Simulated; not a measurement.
# Tb2Ge4Co4, a composed functional +U: a self-consistent calculation at fixed positions

Program: an electronic-structure code (development build), plane waves with its own PAW datasets. The cell is disordered. It was generated, and needn't be a real material.

## Input

Lengths are in Å, energies in eV and positions fractional. Keys for the starting density, mixing and convergence are left out.

```yaml
crystal:
  lattice:
    - [5.105888, 0.78046, 0.045795]
    - [-0.558482, 5.854867, -0.605235]
    - [-0.170521, 0.121831, 5.538328]
  atoms:
    - { symbol: Tb, position: [0.257237, 0.946382, 0.59469] }
    - { symbol: Tb, position: [0.074323, 0.167674, 0.102335] }
    - { symbol: Ge, position: [0.302127, 0.526449, 0.355039] }
    - { symbol: Ge, position: [0.170668, 0.416018, 0.718954] }
    - { symbol: Ge, position: [0.736667, 0.488119, 0.864176] }
    - { symbol: Ge, position: [0.511212, 0.778411, 0.131175] }
    - { symbol: Co, position: [0.82038, 0.482294, 0.443696] }
    - { symbol: Co, position: [0.969116, 0.719774, 0.147536] }
    - { symbol: Co, position: [0.748352, 0.995606, 0.430763] }
    - { symbol: Co, position: [0.572222, 0.257558, 0.150361] }
kpoints:
  mp_grid: { grid: [4, 3, 3], shift: [0.0, 0.0, 0.5] }
magnetization:
  spin_polarized: false
scf:
  occupations: { method: fermi_dirac }
hamiltonian:
  pseudopotentials: { kind: paw }
  xc: { exchange: r2scan, correlation: pbe }
  hubbard:
    projectors: all-electron-ortho-atomic
    sites:
      - { species: Co, l: d, u_eff: 5.28 }
      - { species: Tb, l: f, u_eff: 5.72 }
basis:
  ecutwfc: 500
```

## Result

- Free energy: -57612.5387 eV per cell, -5761.2539 eV per atom (its zero depends on the PAW datasets)
- Energy extrapolated to zero smearing: -57612.4589 eV per cell
- Valence electrons: 162
- k-points at the start of the run: 19
- Spin: not polarised

Electrons near each atom are the smooth valence density's integral over a sphere (radii in Å: Tb 1.40, Ge 1.40, Co 1.39). The spheres may overlap, only waves up to 11 Å⁻¹ are summed, and the values aren't ionic charges.

| Atom | Electrons |
|---|---|
| Tb 1 | 16.84 |
| Tb 2 | 17.03 |
| Ge 3 | 13.62 |
| Ge 4 | 13.31 |
| Ge 5 | 13.30 |
| Ge 6 | 13.24 |
| Co 7 | 16.78 |
| Co 8 | 17.01 |
| Co 9 | 16.67 |
| Co 10 | 17.01 |

Eigenvalues of the Hubbard occupation matrices (for one spin):

- Tb 1 4f: 0.01 0.01 0.02 1.00 1.00 1.00 1.00
- Tb 2 4f: 0.01 0.01 0.01 1.00 1.00 1.00 1.00
- Co 7 3d: 0.23 0.85 0.92 0.96 0.97
- Co 8 3d: 0.57 0.84 0.85 0.89 0.93
- Co 9 3d: 0.21 0.89 0.93 0.94 0.97
- Co 10 3d: 0.53 0.77 0.90 0.92 0.94

Long-wave Fourier components of the smooth valence density, as its integral over the cell times exp(-iG·r), in electrons:

| h k l | d, Å | Re | Im |
|---|---|---|---|
| 0 1 0 | 5.886 | -13.7 | -3.23 |
| 0 0 1 | 5.525 | -4.02 | -34.9 |
| 1 0 0 | 5.157 | 9.60 | 6.97 |
| 0 1 -1 | 4.192 | -9.62 | 0.29 |
| 1 1 0 | 3.987 | -4.25 | -6.68 |
| 0 1 1 | 3.882 | 0.86 | -11.1 |
| 1 0 -1 | 3.796 | -16.2 | -1.94 |
| 1 -1 0 | 3.779 | -5.41 | -8.33 |
| 1 0 1 | 3.744 | 13.5 | 7.50 |
| 1 1 -1 | 3.334 | -21.4 | 1.29 |
| 1 -1 1 | 3.177 | 17.6 | -11.8 |
| 1 1 1 | 3.141 | 22.5 | -12.9 |
| 1 -1 -1 | 3.064 | 8.58 | -7.54 |
| 0 2 0 | 2.943 | 17.6 | 7.46 |

This state isn't known to be the ground state.
